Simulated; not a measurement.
# Cd2O2Cl2H2, PBE: a self-consistent calculation at fixed positions

Program: an electronic-structure code (development build), plane waves with its own PAW datasets. The cell is strained, with displaced atoms. It was generated, and needn't be a real material.

## Input

Lengths are in Å, energies in eV and positions fractional. Keys for the starting density, mixing and convergence are left out.

```yaml
crystal:
  lattice:
    - [3.673831, 0.000975, 0.011603]
    - [-1.836071, 3.18126, -0.018359]
    - [0.03239, -0.040478, 10.310133]
  atoms:
    - { symbol: Cd, position: [0.350614, 0.650179, 0.01121] }
    - { symbol: Cd, position: [0.621668, 0.322117, 0.511682] }
    - { symbol: O, position: [0.035682, 0.017748, 0.08266] }
    - { symbol: O, position: [0.995764, 0.023283, 0.578864] }
    - { symbol: Cl, position: [0.321237, 0.670483, 0.343097] }
    - { symbol: Cl, position: [0.640008, 0.356738, 0.830561] }
    - { symbol: H, position: [0.99976, 0.998968, 0.183993] }
    - { symbol: H, position: [0.976092, 0.996703, 0.681761] }
kpoints:
  mp_grid: { grid: [6, 6, 2], shift: [0.0, 0.0, 0.0] }
magnetization:
  spin_polarized: false
scf:
  occupations: { method: fermi_dirac }
  lower_state_search: "off"
hamiltonian:
  pseudopotentials: { kind: paw }
  xc: pbe
basis:
  ecutwfc: 420
```

## Result

- Free energy: -19837.8709 eV per cell, -2479.7339 eV per atom (its zero depends on the PAW datasets)
- Energy extrapolated to zero smearing: -19837.8709 eV per cell
- Valence electrons: 68
- k-points at the start of the run: 40
- Spin: not polarised

Electrons near each atom are the smooth valence density's integral over a sphere (radii in Å: Cd 1.40, O 0.95, Cl 1.28, H 0.66). The spheres may overlap, only waves up to 11 Å⁻¹ are summed, and the values aren't ionic charges.

| Atom | Electrons |
|---|---|
| Cd 1 | 18.65 |
| Cd 2 | 18.70 |
| O 3 | 5.75 |
| O 4 | 5.76 |
| Cl 5 | 6.23 |
| Cl 6 | 6.21 |
| H 7 | 0.85 |
| H 8 | 0.83 |

Long-wave Fourier components of the smooth valence density, as its integral over the cell times exp(-iG·r), in electrons:

| h k l | d, Å | Re | Im |
|---|---|---|---|
| 0 0 1 | 10.310 | -0.54 | 0.20 |
| 0 0 2 | 5.155 | 33.4 | -5.40 |
| 0 0 3 | 3.437 | -0.39 | -0.84 |
| 1 0 0 | 3.182 | -12.2 | -2.93 |
| 0 1 0 | 3.182 | -8.21 | -2.06 |
| 1 -1 0 | 3.181 | -1.30 | -0.30 |
| 1 -1 1 | 3.047 | 7.47 | 22.3 |
| 0 1 -1 | 3.047 | -9.01 | 20.7 |
| 1 0 1 | 3.042 | -5.84 | -19.0 |
| 1 0 -1 | 3.039 | 8.54 | -17.3 |
| 0 1 1 | 3.034 | 4.59 | 19.6 |
| 1 -1 -1 | 3.031 | -5.86 | 20.3 |
| 1 -1 2 | 2.718 | -2.38 | -8.06 |
| 0 1 -2 | 2.717 | -5.81 | 7.40 |

This state isn't known to be the ground state.
